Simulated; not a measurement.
# LiCs2F5Ga, PBE: a self-consistent calculation at fixed positions

Program: an electronic-structure code (development build), plane waves with its own PAW datasets. The cell is a crystal's, with a point defect. It was generated, and needn't be a real material.

## Input

Lengths are in Å, energies in eV and positions fractional. Keys for the starting density, mixing and convergence are left out.

```yaml
crystal:
  lattice:
    - [2.983442, 5.443988, -0.082013]
    - [-3.182496, 5.558912, -0.018537]
    - [-0.051663, -0.047249, 5.098406]
  atoms:
    - { symbol: Li, position: [0.992562, 0.979719, 0.512431] }
    - { symbol: Cs, position: [0.416944, 0.319273, 0.286651] }
    - { symbol: Cs, position: [0.678073, 0.659604, 0.756566] }
    - { symbol: F, position: [0.739059, 0.144966, 0.7518] }
    - { symbol: F, position: [0.133866, 0.713632, 0.740647] }
    - { symbol: F, position: [0.297421, 0.813745, 0.198616] }
    - { symbol: F, position: [0.83668, 0.872742, 0.16858] }
    - { symbol: F, position: [0.876586, 0.247368, 0.242918] }
    - { symbol: Ga, position: [0.03958, 0.990817, 0.973317] }
kpoints:
  mp_grid: { grid: [4, 4, 4], shift: [0.5, 0.5, 0.5] }
magnetization:
  spin_polarized: false
scf:
  occupations: { method: fermi_dirac }
  lower_state_search: "off"
hamiltonian:
  pseudopotentials: { kind: paw }
  xc: pbe
basis:
  ecutwfc: 420
```

## Result

- Free energy: -19378.9769 eV per cell, -2153.2197 eV per atom (its zero depends on the PAW datasets)
- Energy extrapolated to zero smearing: -19378.9294 eV per cell
- Valence electrons: 69
- k-points at the start of the run: 32
- Spin: not polarised

Electrons near each atom are the smooth valence density's integral over a sphere (radii in Å: Li 1.40, Cs 1.40, F 0.96, Ga 1.40). The spheres may overlap, only waves up to 11 Å⁻¹ are summed, and the values aren't ionic charges.

| Atom | Electrons |
|---|---|
| Li 1 | 3.72 |
| Cs 2 | 6.72 |
| Cs 3 | 6.70 |
| F 4 | 6.73 |
| F 5 | 6.72 |
| F 6 | 6.75 |
| F 7 | 6.71 |
| F 8 | 6.72 |
| Ga 9 | 12.93 |

Long-wave Fourier components of the smooth valence density, as its integral over the cell times exp(-iG·r), in electrons:

| h k l | d, Å | Re | Im |
|---|---|---|---|
| 1 1 0 | 5.498 | 26.4 | 6.50 |
| 0 1 0 | 5.462 | 17.5 | 5.95 |
| 1 0 0 | 5.293 | 15.4 | 5.40 |
| 0 0 1 | 5.097 | 12.7 | -3.19 |
| 1 1 -1 | 3.774 | 11.8 | -2.82 |
| 0 1 1 | 3.744 | 5.39 | 2.22 |
| 1 0 -1 | 3.722 | 12.8 | -2.45 |
| 0 1 -1 | 3.710 | 16.5 | 6.87 |
| 1 1 1 | 3.703 | 4.59 | -1.55 |
| 1 0 1 | 3.623 | 5.44 | 1.08 |
| 1 2 0 | 3.203 | 14.0 | 0.51 |
| 2 1 0 | 3.100 | 12.1 | -3.37 |
| 1 -1 0 | 3.081 | 2.81 | 0.12 |
| 2 2 0 | 2.749 | 1.19 | -3.74 |

This state isn't known to be the ground state.
